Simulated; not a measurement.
# IrZr, PBE: a self-consistent calculation at fixed positions

Program: an electronic-structure code (development build), plane waves with its own PAW datasets. The cell is a known structure type with other elements put in, at an estimated volume. It was generated, and needn't be a real material.

## Input

Lengths are in Å, energies in eV and positions fractional. Keys for the starting density, mixing and convergence are left out.

```yaml
crystal:
  lattice:
    - [3.13191, 0.0, 0.0]
    - [0.0, 3.13191, 0.0]
    - [0.0, 0.0, 3.13191]
  atoms:
    - { symbol: Ir, position: [0.5, 0.5, 0.5] }
    - { symbol: Zr, position: [0.0, 0.0, 0.0] }
kpoints:
  mp_grid: { grid: [6, 6, 6], shift: [0.5, 0.5, 0.5] }
magnetization:
  spin_polarized: false
scf:
  occupations: { method: methfessel_paxton, width: 0.0298 }
  lower_state_search: "off"
hamiltonian:
  pseudopotentials: { kind: paw }
  xc: pbe
basis:
  ecutwfc: 420
```

## Result

- Free energy: -16120.0179 eV per cell, -8060.0089 eV per atom (its zero depends on the PAW datasets)
- Energy extrapolated to zero smearing: -16120.0181 eV per cell
- Valence electrons: 29
- k-points at the start of the run: 10
- Spin: not polarised

Electrons near each atom are the smooth valence density's integral over a sphere (radii in Å: Ir 1.40, Zr 1.40). The spheres may overlap, only waves up to 11 Å⁻¹ are summed, and the values aren't ionic charges.

| Atom | Electrons |
|---|---|
| Ir 1 | 16.35 |
| Zr 2 | 10.56 |

Long-wave Fourier components of the smooth valence density, as its integral over the cell times exp(-iG·r), in electrons:

| h k l | d, Å | Re | Im |
|---|---|---|---|
| 0 0 1 | 3.132 | -4.14 | 0.00 |
| 0 1 0 | 3.132 | -4.14 | 0.00 |
| 1 0 0 | 3.132 | -4.14 | 0.00 |
| 0 1 1 | 2.215 | 10.6 | 0.00 |
| 0 1 -1 | 2.215 | 10.6 | 0.00 |
| 1 0 1 | 2.215 | 10.6 | 0.00 |
| 1 0 -1 | 2.215 | 10.6 | 0.00 |
| 1 1 0 | 2.215 | 10.6 | 0.00 |
| 1 -1 0 | 2.215 | 10.6 | 0.00 |
| 1 1 1 | 1.808 | -2.05 | 0.00 |
| 1 1 -1 | 1.808 | -2.05 | 0.00 |
| 1 -1 1 | 1.808 | -2.05 | 0.00 |
| 1 -1 -1 | 1.808 | -2.05 | 0.00 |
| 0 0 2 | 1.566 | 4.86 | 0.00 |

This state isn't known to be the ground state.
